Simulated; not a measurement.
# CoLiK2F6, r2SCAN +U: a self-consistent calculation at fixed positions

Program: an electronic-structure code (development build), plane waves with its own PAW datasets. The cell is a known structure type with other elements put in, at an estimated volume. It was generated, and needn't be a real material.

## Input

Lengths are in Å, energies in eV and positions fractional. Keys for the starting density, mixing and convergence are left out.

```yaml
crystal:
  lattice:
    - [0.0, 3.9352982, 3.9352982]
    - [3.9352982, 0.0, 3.9352982]
    - [3.9352982, 3.9352982, 0.0]
  atoms:
    - { symbol: Co, position: [0.0, 0.0, 0.0], spin: 4.0 }
    - { symbol: Li, position: [0.5, 0.5, 0.5] }
    - { symbol: K, position: [0.25, 0.25, 0.25] }
    - { symbol: K, position: [0.75, 0.75, 0.75] }
    - { symbol: F, position: [0.760463108, 0.239536892, 0.239536892] }
    - { symbol: F, position: [0.239536892, 0.760463108, 0.760463108] }
    - { symbol: F, position: [0.239536892, 0.760463108, 0.239536892] }
    - { symbol: F, position: [0.760463108, 0.239536892, 0.760463108] }
    - { symbol: F, position: [0.239536892, 0.239536892, 0.760463108] }
    - { symbol: F, position: [0.760463108, 0.760463108, 0.239536892] }
kpoints:
  mp_grid: { grid: [4, 4, 4], shift: [0.0, 0.0, 0.0] }
magnetization:
  spin_polarized: true
scf:
  occupations: { method: fermi_dirac }
hamiltonian:
  pseudopotentials: { kind: paw }
  xc: r2scan
  hubbard:
    projectors: all-electron-ortho-atomic
    sites: [{ species: Co, l: d, u_eff: 3.4 }]
basis:
  ecutwfc: 500
```

## Result

- Free energy: -13289.7488 eV per cell, -1328.9749 eV per atom (its zero depends on the PAW datasets)
- Energy extrapolated to zero smearing: -13289.7488 eV per cell
- Valence electrons: 80
- k-points at the start of the run: 36 (the crystal's symmetry wasn't imposed)
- Spin: collinear
- Total spin moment of the cell: about 4.0 μB

Electrons near each atom are the smooth valence density's integral over a sphere (radii in Å: Co 1.39, Li 1.40, K 1.40, F 0.96). The spheres may overlap, only waves up to 11 Å⁻¹ are summed, and the values aren't ionic charges. The spin moments are the program's own, from other spheres that don't overlap.

| Atom | Electrons | Spin moment, μB |
|---|---|---|
| Co 1 | 17.43 | 3.17 |
| Li 2 | 3.26 | 0.01 |
| K 3 | 7.86 | 0.00 |
| K 4 | 7.86 | 0.00 |
| F 5 | 6.78 | 0.09 |
| F 6 | 6.78 | 0.09 |
| F 7 | 6.77 | 0.11 |
| F 8 | 6.77 | 0.11 |
| F 9 | 6.77 | 0.11 |
| F 10 | 6.77 | 0.11 |

Eigenvalues of the Hubbard occupation matrices (spin up; spin down):

- Co 1 3d: 0.99 0.99 1.00 1.00 1.00; 0.10 0.10 0.23 0.27 1.00

Long-wave Fourier components of the smooth valence density, as its integral over the cell times exp(-iG·r), in electrons:

| h k l | d, Å | Re | Im |
|---|---|---|---|
| 0 0 1 | 4.544 | 14.5 | 0.00 |
| 0 1 0 | 4.544 | 14.5 | 0.00 |
| 1 0 0 | 4.544 | 14.5 | 0.00 |
| 1 1 1 | 4.544 | 14.5 | 0.00 |
| 0 1 1 | 3.935 | 15.7 | 0.00 |
| 1 0 1 | 3.935 | 15.8 | 0.00 |
| 1 1 0 | 3.935 | 15.8 | 0.00 |
| 0 1 -1 | 2.783 | 12.6 | 0.00 |
| 1 0 -1 | 2.783 | 12.5 | 0.00 |
| 1 1 2 | 2.783 | 12.5 | 0.00 |
| 1 2 1 | 2.783 | 12.5 | 0.00 |
| 1 -1 0 | 2.783 | 12.5 | 0.00 |
| 2 1 1 | 2.783 | 12.4 | 0.00 |
| 0 1 2 | 2.373 | 8.43 | 0.00 |

This state isn't known to be the ground state.
